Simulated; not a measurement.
# K2Sn2Si2, PBE0: a self-consistent calculation at fixed positions

Program: an electronic-structure code (development build), plane waves with its own PAW datasets. The cell is a known structure type with other elements put in, then strained and with its atoms displaced. It was generated, and needn't be a real material.

## Input

Lengths are in Å, energies in eV and positions fractional. Keys for the starting density, mixing and convergence are left out.

```yaml
crystal:
  lattice:
    - [4.020332, -0.000963, 0.00467]
    - [-2.011, 3.475133, 0.00344]
    - [0.014592, 0.020835, 12.54446]
  atoms:
    - { symbol: K, position: [0.395624, 0.662617, 0.041029] }
    - { symbol: K, position: [0.610126, 0.349883, 0.500869] }
    - { symbol: Sn, position: [0.99129, 0.03802, 0.287325] }
    - { symbol: Sn, position: [0.961157, 0.991512, 0.77866] }
    - { symbol: Si, position: [0.337999, 0.710878, 0.670692] }
    - { symbol: Si, position: [0.703865, 0.389444, 0.161565] }
kpoints:
  mp_grid: { grid: [3, 3, 1], shift: [0, 0, 0] }
magnetization:
  spin_polarized: false
scf:
  occupations: { method: fermi_dirac, width: 0.0411 }
hamiltonian:
  pseudopotentials: { kind: paw }
  xc: pbe0
basis:
  ecutwfc: 420
```

## Result

The hybrid ran on the mesh above. Its free energy and density were then corrected to a 5×5×2 mesh, by adding the change that a PBE run showed between the two meshes.

- Free energy: -16403.3109 eV per cell, -2733.8852 eV per atom (its zero depends on the PAW datasets)
- Valence electrons: 54
- k-points at the start of the run: 5
- Spin: not polarised

Electrons near each atom are the smooth valence density's integral over a sphere (radii in Å: K 1.40, Sn 1.40, Si 1.40). The spheres may overlap, only waves up to 11 Å⁻¹ are summed, and the values aren't ionic charges.

| Atom | Electrons |
|---|---|
| K 1 | 8.01 |
| K 2 | 7.89 |
| Sn 3 | 12.19 |
| Sn 4 | 12.23 |
| Si 5 | 3.16 |
| Si 6 | 3.18 |

Long-wave Fourier components of the smooth valence density, as its integral over the cell times exp(-iG·r), in electrons:

| h k l | d, Å | Re | Im |
|---|---|---|---|
| 0 0 1 | 12.544 | -0.81 | -1.90 |
| 0 0 2 | 6.272 | -11.0 | 0.62 |
| 0 0 3 | 4.181 | -0.42 | -5.75 |
| 1 -1 0 | 3.481 | 15.1 | 4.01 |
| 1 0 0 | 3.479 | 7.94 | 3.10 |
| 0 1 0 | 3.475 | 10.2 | -0.97 |
| 1 0 1 | 3.356 | -0.70 | -4.57 |
| 1 -1 1 | 3.354 | -0.24 | 9.39 |
| 1 -1 -1 | 3.354 | -0.76 | 9.28 |
| 0 1 1 | 3.351 | -3.73 | 10.1 |
| 1 0 -1 | 3.349 | -0.11 | -5.75 |
| 0 1 -1 | 3.346 | 2.89 | 6.76 |
| 0 0 4 | 3.136 | 17.8 | -15.1 |
| 1 0 2 | 3.047 | -24.0 | 7.77 |

This state isn't known to be the ground state.
